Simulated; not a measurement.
# Te4Th2I4, LDA with spin-orbit coupling: a self-consistent calculation at fixed positions

Program: an electronic-structure code (development build), plane waves with its own PAW datasets. The cell matches entry 1526370 of the Crystallography Open Database, at 1.033 times its volume per atom.

## Input

Lengths are in Å, energies in eV and positions fractional. Keys for the starting density, mixing and convergence are left out.

```yaml
crystal:
  lattice:
    - [7.72546, 0.0, 0.0]
    - [3.86273, -7.246283, 0.0]
    - [2.833683, 0.0, -7.27929]
  atoms:
    - { symbol: Te, position: [0.1343, 0.0, 0.6549] }
    - { symbol: Te, position: [0.8657, 0.0, 0.3451] }
    - { symbol: Th, position: [0.1415, 0.717, 0.0] }
    - { symbol: Th, position: [0.8585, 0.283, 0.0] }
    - { symbol: Te, position: [0.6537, 0.0, 0.125] }
    - { symbol: Te, position: [0.3463, 0.0, 0.875] }
    - { symbol: I, position: [0.4366, 0.5846, 0.2549] }
    - { symbol: I, position: [0.9788, 0.5846, 0.7451] }
    - { symbol: I, position: [0.5634, 0.4154, 0.7451] }
    - { symbol: I, position: [0.0212, 0.4154, 0.2549] }
kpoints:
  mp_grid: { grid: [3, 3, 3], shift: [0.0, 0.5, 0.5] }
magnetization:
  noncollinear: true
  spin_orbit: true
scf:
  occupations: { method: cold, width: 0.0781 }
hamiltonian:
  pseudopotentials: { kind: paw_fr }
  xc: lda
total_charge: -1
basis:
  ecutwfc: 420
```

## Result

- Free energy: -82640.7823 eV per cell, -8264.0782 eV per atom (its zero depends on the PAW datasets)
- Energy extrapolated to zero smearing: -82640.7817 eV per cell
- Valence electrons: 157
- k-points at the start of the run: 27 (the crystal's symmetry wasn't imposed)
- Spin: spinor wavefunctions, with every site's spin moment under 0.01 μB

Electrons near each atom are the smooth valence density's integral over a sphere (radii in Å: Te 1.40, Th 1.40, I 1.40). The spheres may overlap, only waves up to 11 Å⁻¹ are summed, and the values aren't ionic charges.

| Atom | Electrons |
|---|---|
| Te 1 | 14.16 |
| Te 2 | 14.16 |
| Th 3 | 8.49 |
| Th 4 | 8.49 |
| Te 5 | 14.16 |
| Te 6 | 14.16 |
| I 7 | 15.14 |
| I 8 | 15.14 |
| I 9 | 15.14 |
| I 10 | 15.14 |

Long-wave Fourier components of the smooth valence density, as its integral over the cell times exp(-iG·r), in electrons:

| h k l | d, Å | Re | Im |
|---|---|---|---|
| 0 0 1 | 7.279 | 21.3 | 0.00 |
| 0 1 0 | 7.246 | 0.90 | 0.00 |
| 1 0 0 | 6.447 | 16.1 | 0.00 |
| 1 1 0 | 6.447 | 16.1 | 0.00 |
| 1 0 1 | 5.864 | 7.08 | 0.00 |
| 1 1 1 | 5.864 | 7.08 | 0.00 |
| 0 1 1 | 5.136 | 2.17 | 0.00 |
| 0 1 -1 | 5.136 | 2.17 | 0.00 |
| 1 0 -1 | 4.197 | -25.6 | 0.00 |
| 1 1 -1 | 4.197 | -25.6 | 0.00 |
| 1 2 0 | 4.011 | -13.0 | 0.00 |
| 1 -1 0 | 4.011 | -13.0 | 0.00 |
| 1 2 1 | 3.858 | 34.1 | 0.00 |
| 1 -1 1 | 3.858 | 34.1 | 0.00 |

This state isn't known to be the ground state.
